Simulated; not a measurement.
# Rh3Pb3, HSE06: a self-consistent calculation at fixed positions

Program: an electronic-structure code (development build), plane waves with its own PAW datasets. The cell is strained, with displaced atoms. It was generated, and needn't be a real material.

## Input

Lengths are in Å, energies in eV and positions fractional. Keys for the starting density, mixing and convergence are left out.

```yaml
crystal:
  lattice:
    - [2.925137, 4.982089, -0.069168]
    - [-2.666584, 4.832814, 0.132593]
    - [-0.157344, 0.028557, 4.466021]
  atoms:
    - { symbol: Rh, position: [0.529049, 0.507055, 0.023685], spin: 1.0 }
    - { symbol: Rh, position: [0.426728, 0.004875, 0.041189], spin: 1.0 }
    - { symbol: Rh, position: [0.974683, 0.551964, 0.999426], spin: 1.0 }
    - { symbol: Pb, position: [0.339411, 0.351715, 0.519893] }
    - { symbol: Pb, position: [0.639157, 0.67487, 0.502183] }
    - { symbol: Pb, position: [0.090811, 0.880371, 0.029575] }
kpoints:
  mp_grid: { grid: [2, 2, 2], shift: [0, 0, 0] }
magnetization:
  spin_polarized: true
scf:
  occupations: { method: fermi_dirac }
hamiltonian:
  pseudopotentials: { kind: paw }
  xc: hse06
basis:
  ecutwfc: 420
```

## Result

The hybrid ran on the mesh above. Its free energy and density were then corrected to a 4×4×4 mesh, by adding the change that a PBE run showed between the two meshes.

- Free energy: -54942.0213 eV per cell, -9157.0035 eV per atom (its zero depends on the PAW datasets)
- Valence electrons: 93
- k-points at the start of the run: 8
- Spin: collinear, with every site's spin moment under 0.01 μB

Electrons near each atom are the smooth valence density's integral over a sphere (radii in Å: Rh 1.40, Pb 1.40). The spheres may overlap, only waves up to 11 Å⁻¹ are summed, and the values aren't ionic charges.

| Atom | Electrons |
|---|---|
| Rh 1 | 16.78 |
| Rh 2 | 16.67 |
| Rh 3 | 16.64 |
| Pb 4 | 12.14 |
| Pb 5 | 12.31 |
| Pb 6 | 12.69 |

Long-wave Fourier components of the smooth valence density, as its integral over the cell times exp(-iG·r), in electrons:

| h k l | d, Å | Re | Im |
|---|---|---|---|
| 1 0 0 | 4.962 | -16.3 | -8.15 |
| 1 1 0 | 4.902 | -10.7 | -4.70 |
| 0 1 0 | 4.738 | -16.7 | 12.8 |
| 0 0 1 | 4.457 | 30.3 | -5.99 |
| 1 0 -1 | 3.412 | 7.92 | -7.59 |
| 0 1 1 | 3.364 | 5.12 | 5.70 |
| 1 1 1 | 3.324 | 1.49 | -4.85 |
| 1 1 -1 | 3.272 | 5.90 | -2.95 |
| 1 0 1 | 3.227 | 5.32 | -2.30 |
| 0 1 -1 | 3.141 | 1.41 | 11.4 |
| 2 1 0 | 2.888 | 6.89 | 10.4 |
| 1 -1 0 | 2.788 | 7.52 | -15.4 |
| 1 2 0 | 2.755 | 7.24 | -1.96 |
| 2 0 0 | 2.481 | 21.1 | 0.93 |

This state isn't known to be the ground state.
